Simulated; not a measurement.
# Co, r2SCAN: a self-consistent calculation at fixed positions

Program: an electronic-structure code (development build), plane waves with its own PAW datasets. The cell matches entry 9011626 of the Crystallography Open Database, at 0.952 times its volume per atom.

## Input

Lengths are in Å, energies in eV and positions fractional. Keys for the starting density, mixing and convergence are left out.

```yaml
crystal:
  lattice:
    - [0.0, 1.793967, 1.793967]
    - [1.793967, 0.0, 1.793967]
    - [1.793967, 1.793967, 0.0]
  atoms:
    - { symbol: Co, position: [0.0, 0.0, 0.0] }
kpoints:
  mp_grid: { grid: [8, 8, 8], shift: [0.0, 0.0, 0.0] }
magnetization:
  spin_polarized: false
scf:
  occupations: { method: tetrahedron }
  lower_state_search: "off"
hamiltonian:
  pseudopotentials: { kind: paw }
  xc: r2scan
basis:
  ecutwfc: 500
```

## Result

- Free energy: -5130.8665 eV per cell, -5130.8665 eV per atom (its zero depends on the PAW datasets)
- Valence electrons: 17
- k-points at the start of the run: 29
- Spin: not polarised

Electrons near each atom are the smooth valence density's integral over a sphere (radii in Å: Co 1.39). The spheres may overlap, only waves up to 11 Å⁻¹ are summed, and the values aren't ionic charges.

| Atom | Electrons |
|---|---|
| Co 1 | 16.83 |

Long-wave Fourier components of the smooth valence density, as its integral over the cell times exp(-iG·r), in electrons:

| h k l | d, Å | Re | Im |
|---|---|---|---|
| 0 0 1 | 2.071 | 9.80 | 0.00 |
| 0 1 0 | 2.071 | 9.80 | 0.00 |
| 1 0 0 | 2.071 | 9.80 | 0.00 |
| 1 1 1 | 2.071 | 9.80 | 0.00 |
| 0 1 1 | 1.794 | 8.63 | 0.00 |
| 1 0 1 | 1.794 | 8.63 | 0.00 |
| 1 1 0 | 1.794 | 8.63 | 0.00 |
| 0 1 -1 | 1.268 | 5.58 | 0.00 |
| 1 0 -1 | 1.268 | 5.58 | 0.00 |
| 1 1 2 | 1.268 | 5.58 | 0.00 |
| 1 2 1 | 1.268 | 5.58 | 0.00 |
| 1 -1 0 | 1.268 | 5.58 | 0.00 |
| 2 1 1 | 1.268 | 5.58 | 0.00 |
| 1 2 2 | 1.082 | 4.16 | 0.00 |

This state isn't known to be the ground state.
